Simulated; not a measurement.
# Ge2PtOs2, PBEsol: a self-consistent calculation at fixed positions

Program: an electronic-structure code (development build), plane waves with its own PAW datasets. The cell is a known structure type with other elements put in, then strained and with its atoms displaced. It was generated, and needn't be a real material.

## Input

Lengths are in Å, energies in eV and positions fractional. Keys for the starting density, mixing and convergence are left out.

```yaml
crystal:
  lattice:
    - [0.074867, 4.030364, -0.02268]
    - [4.026009, 0.074867, 0.096552]
    - [1.937794, 2.079076, -4.63232]
  atoms:
    - { symbol: Ge, position: [0.352679, 0.365005, 0.271331] }
    - { symbol: Ge, position: [0.631722, 0.614866, 0.763906] }
    - { symbol: Pt, position: [0.002458, 0.994316, 0.993259] }
    - { symbol: Os, position: [0.735315, 0.246594, 0.516206] }
    - { symbol: Os, position: [0.227567, 0.746998, 0.510159] }
kpoints:
  mp_grid: { grid: [5, 5, 4], shift: [0.0, 0.0, 0.5] }
magnetization:
  spin_polarized: false
scf:
  occupations: { method: fermi_dirac }
  lower_state_search: "off"
hamiltonian:
  pseudopotentials: { kind: paw }
  xc: pbesol
basis:
  ecutwfc: 420
```

## Result

- Free energy: -43389.3960 eV per cell, -8677.8792 eV per atom (its zero depends on the PAW datasets)
- Energy extrapolated to zero smearing: -43389.3176 eV per cell
- Valence electrons: 78
- k-points at the start of the run: 50
- Spin: not polarised

Electrons near each atom are the smooth valence density's integral over a sphere (radii in Å: Ge 1.40, Pt 1.40, Os 1.40). The spheres may overlap, only waves up to 11 Å⁻¹ are summed, and the values aren't ionic charges.

| Atom | Electrons |
|---|---|
| Ge 1 | 14.12 |
| Ge 2 | 14.10 |
| Pt 3 | 16.76 |
| Os 4 | 15.30 |
| Os 5 | 15.34 |

Long-wave Fourier components of the smooth valence density, as its integral over the cell times exp(-iG·r), in electrons:

| h k l | d, Å | Re | Im |
|---|---|---|---|
| 0 0 1 | 4.665 | -11.0 | 2.74 |
| 0 1 0 | 3.759 | -2.40 | -0.51 |
| 1 0 1 | 3.715 | -4.38 | 1.31 |
| 1 0 0 | 3.681 | -0.45 | -0.81 |
| 0 1 1 | 3.629 | -1.74 | 1.66 |
| 1 1 1 | 2.901 | 11.8 | -0.27 |
| 1 -1 0 | 2.793 | 11.8 | -2.44 |
| 0 1 -1 | 2.520 | 21.1 | 2.08 |
| 1 1 0 | 2.492 | 21.7 | 2.00 |
| 1 0 2 | 2.477 | 21.2 | -1.43 |
| 1 0 -1 | 2.447 | 21.8 | 1.57 |
| 1 -1 1 | 2.443 | 23.9 | -0.01 |
| 1 1 2 | 2.435 | 23.3 | 0.43 |
| 0 1 2 | 2.404 | 20.2 | -0.84 |

This state isn't known to be the ground state.
